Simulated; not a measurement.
# Au4Yb4Mg4, PBE: a self-consistent calculation at fixed positions

Program: an electronic-structure code (development build), plane waves with its own PAW datasets. The cell is strained, with displaced atoms. It was generated, and needn't be a real material.

## Input

Lengths are in Å, energies in eV and positions fractional. Keys for the starting density, mixing and convergence are left out.

```yaml
crystal:
  lattice:
    - [7.621561, 0.00272, 0.018208]
    - [0.001607, 4.414762, 0.121871]
    - [0.021321, 0.241562, 9.07203]
  atoms:
    - { symbol: Au, position: [0.260322, 0.211582, 0.357153] }
    - { symbol: Au, position: [0.240603, 0.743485, 0.890372] }
    - { symbol: Au, position: [0.755237, 0.220858, 0.141153] }
    - { symbol: Au, position: [0.757809, 0.723166, 0.638565] }
    - { symbol: Yb, position: [0.034297, 0.28744, 0.652361] }
    - { symbol: Yb, position: [0.486215, 0.74416, 0.182014] }
    - { symbol: Yb, position: [0.561919, 0.242888, 0.837729] }
    - { symbol: Yb, position: [0.947673, 0.740553, 0.343658] }
    - { symbol: Mg, position: [0.133696, 0.254001, 0.057629] }
    - { symbol: Mg, position: [0.384707, 0.727351, 0.559689] }
    - { symbol: Mg, position: [0.65932, 0.262002, 0.446905] }
    - { symbol: Mg, position: [0.864709, 0.748641, 0.934319] }
kpoints:
  mp_grid: { grid: [3, 4, 2], shift: [0.5, 0.0, 0.0] }
magnetization:
  spin_polarized: false
scf:
  occupations: { method: fermi_dirac }
  lower_state_search: "off"
hamiltonian:
  pseudopotentials: { kind: paw }
  xc: pbe
basis:
  ecutwfc: 420
```

## Result

- Free energy: -115479.9674 eV per cell, -9623.3306 eV per atom (its zero depends on the PAW datasets)
- Energy extrapolated to zero smearing: -115479.7051 eV per cell
- Valence electrons: 212
- k-points at the start of the run: 14
- Spin: not polarised

Electrons near each atom are the smooth valence density's integral over a sphere (radii in Å: Au 1.40, Yb 1.40, Mg 1.40). The spheres may overlap, only waves up to 11 Å⁻¹ are summed, and the values aren't ionic charges.

| Atom | Electrons |
|---|---|
| Au 1 | 17.81 |
| Au 2 | 17.80 |
| Au 3 | 17.86 |
| Au 4 | 17.90 |
| Yb 5 | 21.97 |
| Yb 6 | 21.96 |
| Yb 7 | 21.95 |
| Yb 8 | 21.98 |
| Mg 9 | 8.91 |
| Mg 10 | 8.84 |
| Mg 11 | 8.94 |
| Mg 12 | 8.92 |

Long-wave Fourier components of the smooth valence density, as its integral over the cell times exp(-iG·r), in electrons:

| h k l | d, Å | Re | Im |
|---|---|---|---|
| 0 0 1 | 9.062 | -2.17 | -3.66 |
| 1 0 0 | 7.622 | 1.75 | 10.7 |
| 1 0 1 | 5.846 | -21.1 | 1.74 |
| 1 0 -1 | 5.819 | -17.5 | -5.90 |
| 0 0 2 | 4.531 | -17.9 | 2.35 |
| 0 1 0 | 4.410 | -4.44 | 0.92 |
| 0 1 1 | 4.053 | 15.9 | -8.69 |
| 1 0 2 | 3.903 | 29.8 | -8.66 |
| 1 0 -2 | 3.887 | -15.6 | -5.19 |
| 0 1 -1 | 3.883 | -5.39 | 8.18 |
| 1 1 0 | 3.818 | -5.47 | -2.42 |
| 1 -1 0 | 3.816 | -3.85 | -0.18 |
| 2 0 0 | 3.811 | 3.05 | -3.14 |
| 1 1 1 | 3.582 | 21.2 | 7.98 |

This state isn't known to be the ground state.
